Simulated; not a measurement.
# Rb4S4, a composed functional: a self-consistent calculation at fixed positions

Program: an electronic-structure code (development build), plane waves with its own PAW datasets. The cell is strained, with displaced atoms. It was generated, and needn't be a real material.

## Input

Lengths are in Å, energies in eV and positions fractional. Keys for the starting density, mixing and convergence are left out.

```yaml
crystal:
  lattice:
    - [7.558889, -1.118457, -4.146486]
    - [1.624079, 7.439887, -4.134813]
    - [1.619586, 1.122528, 4.144628]
  atoms:
    - { symbol: Rb, position: [0.007147, 0.989234, 0.961721] }
    - { symbol: Rb, position: [0.969787, 0.533687, 0.531472] }
    - { symbol: Rb, position: [0.497912, 0.003776, 0.478836] }
    - { symbol: Rb, position: [0.493049, 0.498109, 0.019802] }
    - { symbol: S, position: [0.281275, 0.256248, 0.01133] }
    - { symbol: S, position: [0.243155, 0.756387, 0.475112] }
    - { symbol: S, position: [0.752189, 0.262614, 0.548615] }
    - { symbol: S, position: [0.769189, 0.723871, 0.982114] }
kpoints:
  mp_grid: { grid: [2, 2, 4], shift: [0.0, 0.5, 0.0] }
magnetization:
  spin_polarized: false
scf:
  occupations: { method: fermi_dirac }
  lower_state_search: "off"
hamiltonian:
  pseudopotentials: { kind: paw }
  xc: { exchange: { b88: 0.6, pbe: 0.4 }, correlation: lyp }
basis:
  ecutwfc: 420
```

## Result

- Free energy: -16722.9171 eV per cell, -2090.3646 eV per atom (its zero depends on the PAW datasets)
- Energy extrapolated to zero smearing: -16722.5604 eV per cell
- Valence electrons: 60
- k-points at the start of the run: 8
- Spin: not polarised

Electrons near each atom are the smooth valence density's integral over a sphere (radii in Å: Rb 1.40, S 1.32). The spheres may overlap, only waves up to 11 Å⁻¹ are summed, and the values aren't ionic charges.

| Atom | Electrons |
|---|---|
| Rb 1 | 7.44 |
| Rb 2 | 7.47 |
| Rb 3 | 7.44 |
| Rb 4 | 7.45 |
| S 5 | 5.00 |
| S 6 | 5.02 |
| S 7 | 5.00 |
| S 8 | 5.05 |

Long-wave Fourier components of the smooth valence density, as the integral over the cell of the density times exp(-iG·r), in electrons:

| h k l | d, Å | Re | Im |
|---|---|---|---|
| 1 0 0 | 8.287 | -0.24 | 0.75 |
| 0 1 0 | 8.261 | -1.22 | 1.85 |
| 1 1 0 | 6.812 | 0.11 | 1.35 |
| 1 -1 0 | 5.207 | 0.26 | -6.14 |
| 0 0 1 | 4.502 | 0.17 | 1.88 |
| 1 0 -1 | 4.168 | 2.27 | -5.34 |
| 2 1 0 | 4.168 | 2.08 | -2.06 |
| 0 1 -1 | 4.164 | -1.75 | -0.99 |
| 1 2 0 | 4.158 | 1.24 | -1.03 |
| 2 0 0 | 4.144 | 6.93 | 4.51 |
| 1 1 -1 | 4.144 | 6.78 | 0.67 |
| 0 2 0 | 4.130 | 6.65 | -1.75 |
| 1 0 1 | 3.774 | -2.96 | 2.56 |
| 0 1 1 | 3.772 | -0.23 | -0.82 |

This state isn't known to be the ground state.
